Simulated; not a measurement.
# NaBr, r2SCAN: a self-consistent calculation at fixed positions

Program: an electronic-structure code (development build), plane waves with its own PAW datasets. The cell matches entry 9007464 of the Crystallography Open Database, at 1.042 times its volume per atom.

## Input

Lengths are in Å, energies in eV and positions fractional. Keys for the starting density, mixing and convergence are left out.

```yaml
crystal:
  lattice:
    - [0.0, 3.02822025, 3.02822025]
    - [3.02822025, 0.0, 3.02822025]
    - [3.02822025, 3.02822025, 0.0]
  atoms:
    - { symbol: Na, position: [0.0, 0.0, 0.0] }
    - { symbol: Br, position: [0.5, 0.5, 0.5] }
kpoints:
  mp_grid: { grid: [5, 5, 5], shift: [0.0, 0.0, 0.0] }
magnetization:
  spin_polarized: false
scf:
  occupations: { method: fermi_dirac }
  lower_state_search: "off"
hamiltonian:
  pseudopotentials: { kind: paw }
  xc: r2scan
basis:
  ecutwfc: 500
```

## Result

- Free energy: -4285.0763 eV per cell, -2142.5381 eV per atom (its zero depends on the PAW datasets)
- Energy extrapolated to zero smearing: -4285.0763 eV per cell
- Valence electrons: 16
- k-points at the start of the run: 10
- Spin: not polarised

Electrons near each atom are the smooth valence density's integral over a sphere (radii in Å: Na 1.40, Br 1.40). The spheres may overlap, only waves up to 11 Å⁻¹ are summed, and the values aren't ionic charges.

| Atom | Electrons |
|---|---|
| Na 1 | 8.19 |
| Br 2 | 6.13 |

Long-wave Fourier components of the smooth valence density, as its integral over the cell times exp(-iG·r), in electrons:

| h k l | d, Å | Re | Im |
|---|---|---|---|
| 0 0 1 | 3.497 | 3.29 | 0.00 |
| 0 1 0 | 3.497 | 3.29 | 0.00 |
| 1 0 0 | 3.497 | 3.29 | 0.00 |
| 1 1 1 | 3.497 | 3.29 | 0.00 |
| 0 1 1 | 3.028 | 9.62 | 0.00 |
| 1 0 1 | 3.028 | 9.62 | 0.00 |
| 1 1 0 | 3.028 | 9.62 | 0.00 |
| 0 1 -1 | 2.141 | 6.66 | 0.00 |
| 1 0 -1 | 2.141 | 6.66 | 0.00 |
| 1 1 2 | 2.141 | 6.66 | 0.00 |
| 1 2 1 | 2.141 | 6.66 | 0.00 |
| 1 -1 0 | 2.141 | 6.66 | 0.00 |
| 2 1 1 | 2.141 | 6.66 | 0.00 |
| 0 1 2 | 1.826 | 4.60 | 0.00 |

This state isn't known to be the ground state.
